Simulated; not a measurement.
# Te6Ce2, r2SCAN: a self-consistent calculation at fixed positions

Program: an electronic-structure code (development build), plane waves with its own PAW datasets. The cell is strained, with displaced atoms. It was generated, and needn't be a real material.

## Input

Lengths are in Å, energies in eV and positions fractional. Keys for the starting density, mixing and convergence are left out.

```yaml
crystal:
  lattice:
    - [4.443762, -0.006956, 0.066405]
    - [2.242537, -13.118465, 0.199431]
    - [-0.066583, 0.056127, -4.509666]
  atoms:
    - { symbol: Te, position: [0.014516, 0.865687, 0.247736] }
    - { symbol: Te, position: [0.873839, 0.137688, 0.751291] }
    - { symbol: Ce, position: [0.08146, 0.660146, 0.754807] }
    - { symbol: Ce, position: [0.738957, 0.331705, 0.248087] }
    - { symbol: Te, position: [0.345811, 0.137466, 0.256985] }
    - { symbol: Te, position: [0.474161, 0.857512, 0.756158] }
    - { symbol: Te, position: [0.210407, 0.410049, 0.752921] }
    - { symbol: Te, position: [0.625505, 0.589379, 0.243478] }
kpoints:
  mp_grid: { grid: [4, 2, 4], shift: [0.0, 0.0, 0.0] }
magnetization:
  spin_polarized: false
scf:
  occupations: { method: cold, width: 0.2704 }
  lower_state_search: standard
hamiltonian:
  pseudopotentials: { kind: paw }
  xc: r2scan
basis:
  ecutwfc: 500
```

## Result

- Free energy: -55156.7978 eV per cell, -6894.5997 eV per atom (its zero depends on the PAW datasets)
- Energy extrapolated to zero smearing: -55156.6898 eV per cell
- Valence electrons: 120
- k-points at the start of the run: 20
- Spin: not polarised

Electrons near each atom are the smooth valence density's integral over a sphere (radii in Å: Te 1.40, Ce 1.40). The spheres may overlap, only waves up to 11 Å⁻¹ are summed, and the values aren't ionic charges.

| Atom | Electrons |
|---|---|
| Te 1 | 14.00 |
| Te 2 | 14.02 |
| Ce 3 | 9.19 |
| Ce 4 | 9.19 |
| Te 5 | 14.02 |
| Te 6 | 14.02 |
| Te 7 | 14.19 |
| Te 8 | 14.20 |

Long-wave Fourier components of the smooth valence density, as its integral over the cell times exp(-iG·r), in electrons:

| h k l | d, Å | Re | Im |
|---|---|---|---|
| 0 1 0 | 13.112 | 2.29 | -0.25 |
| 0 2 0 | 6.556 | -5.90 | -0.50 |
| 0 0 1 | 4.507 | 1.27 | 0.01 |
| 1 1 0 | 4.382 | 2.82 | -3.82 |
| 1 0 0 | 4.378 | 1.90 | -3.90 |
| 0 3 0 | 4.371 | -24.0 | 0.77 |
| 0 1 -1 | 4.295 | -1.04 | 1.84 |
| 0 1 1 | 4.230 | -0.15 | 0.28 |
| 1 2 0 | 3.964 | 6.98 | 0.61 |
| 1 -1 0 | 3.956 | 3.90 | 0.50 |
| 0 2 -1 | 3.758 | 9.27 | 1.27 |
| 0 2 1 | 3.671 | -9.05 | -0.04 |
| 1 3 0 | 3.394 | -13.3 | -3.00 |
| 1 -2 0 | 3.385 | -13.3 | -5.39 |

This state isn't known to be the ground state.
